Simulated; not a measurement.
# Fe2F4, r2SCAN: a self-consistent calculation at fixed positions

Program: an electronic-structure code (development build), plane waves with its own PAW datasets. The cell is a known structure type with other elements put in, at an estimated volume. It was generated, and needn't be a real material.

## Input

Lengths are in Å, energies in eV and positions fractional. Keys for the starting density, mixing and convergence are left out.

```yaml
crystal:
  lattice:
    - [4.91578289, 0.0, 0.0]
    - [0.0, 4.91578289, 0.0]
    - [0.0, 0.0, 3.23139812]
  atoms:
    - { symbol: Fe, position: [0.0, 0.0, 0.0], spin: 4.0 }
    - { symbol: Fe, position: [0.5, 0.5, 0.5], spin: -4.0 }
    - { symbol: F, position: [0.304, 0.304, 0.0] }
    - { symbol: F, position: [0.696, 0.696, 0.0] }
    - { symbol: F, position: [0.804, 0.196, 0.5] }
    - { symbol: F, position: [0.196, 0.804, 0.5] }
kpoints:
  mp_grid: { grid: [4, 4, 6], shift: [0.0, 0.0, 0.0] }
magnetization:
  spin_polarized: true
scf:
  occupations: { method: fermi_dirac }
hamiltonian:
  pseudopotentials: { kind: paw }
  xc: r2scan
basis:
  ecutwfc: 500
```

## Result

- Free energy: -12213.1894 eV per cell, -2035.5316 eV per atom (its zero depends on the PAW datasets)
- Energy extrapolated to zero smearing: -12213.1862 eV per cell
- Valence electrons: 60
- k-points at the start of the run: 28
- Spin: collinear
- Total spin moment of the cell: about 0.0 μB

Electrons near each atom are the smooth valence density's integral over a sphere (radii in Å: Fe 1.40, F 0.96). The spheres may overlap, only waves up to 11 Å⁻¹ are summed, and the values aren't ionic charges. The spin moments are the program's own, from other spheres that don't overlap.

| Atom | Electrons | Spin moment, μB |
|---|---|---|
| Fe 1 | 15.14 | 3.50 |
| Fe 2 | 15.14 | -3.50 |
| F 3 | 6.74 | -0.02 |
| F 4 | 6.74 | -0.02 |
| F 5 | 6.74 | 0.02 |
| F 6 | 6.74 | 0.02 |

Long-wave Fourier components of the smooth valence density, as its integral over the cell times exp(-iG·r), in electrons:

| h k l | d, Å | Re | Im |
|---|---|---|---|
| 1 1 0 | 3.476 | 26.8 | 0.00 |
| 1 -1 0 | 3.476 | 26.8 | 0.00 |
| 0 1 1 | 2.700 | 14.4 | 0.00 |
| 0 1 -1 | 2.700 | 14.4 | 0.00 |
| 1 0 1 | 2.700 | 14.4 | 0.00 |
| 1 0 -1 | 2.700 | 14.4 | 0.00 |
| 0 2 0 | 2.458 | 5.06 | 0.00 |
| 2 0 0 | 2.458 | 5.06 | 0.00 |
| 1 1 1 | 2.367 | -16.6 | 0.00 |
| 1 1 -1 | 2.367 | -16.6 | 0.00 |
| 1 -1 1 | 2.367 | 16.6 | 0.00 |
| 1 -1 -1 | 2.367 | 16.6 | 0.00 |
| 1 2 0 | 2.198 | 10.7 | 0.00 |
| 1 -2 0 | 2.198 | -10.7 | 0.00 |

This state isn't known to be the ground state.
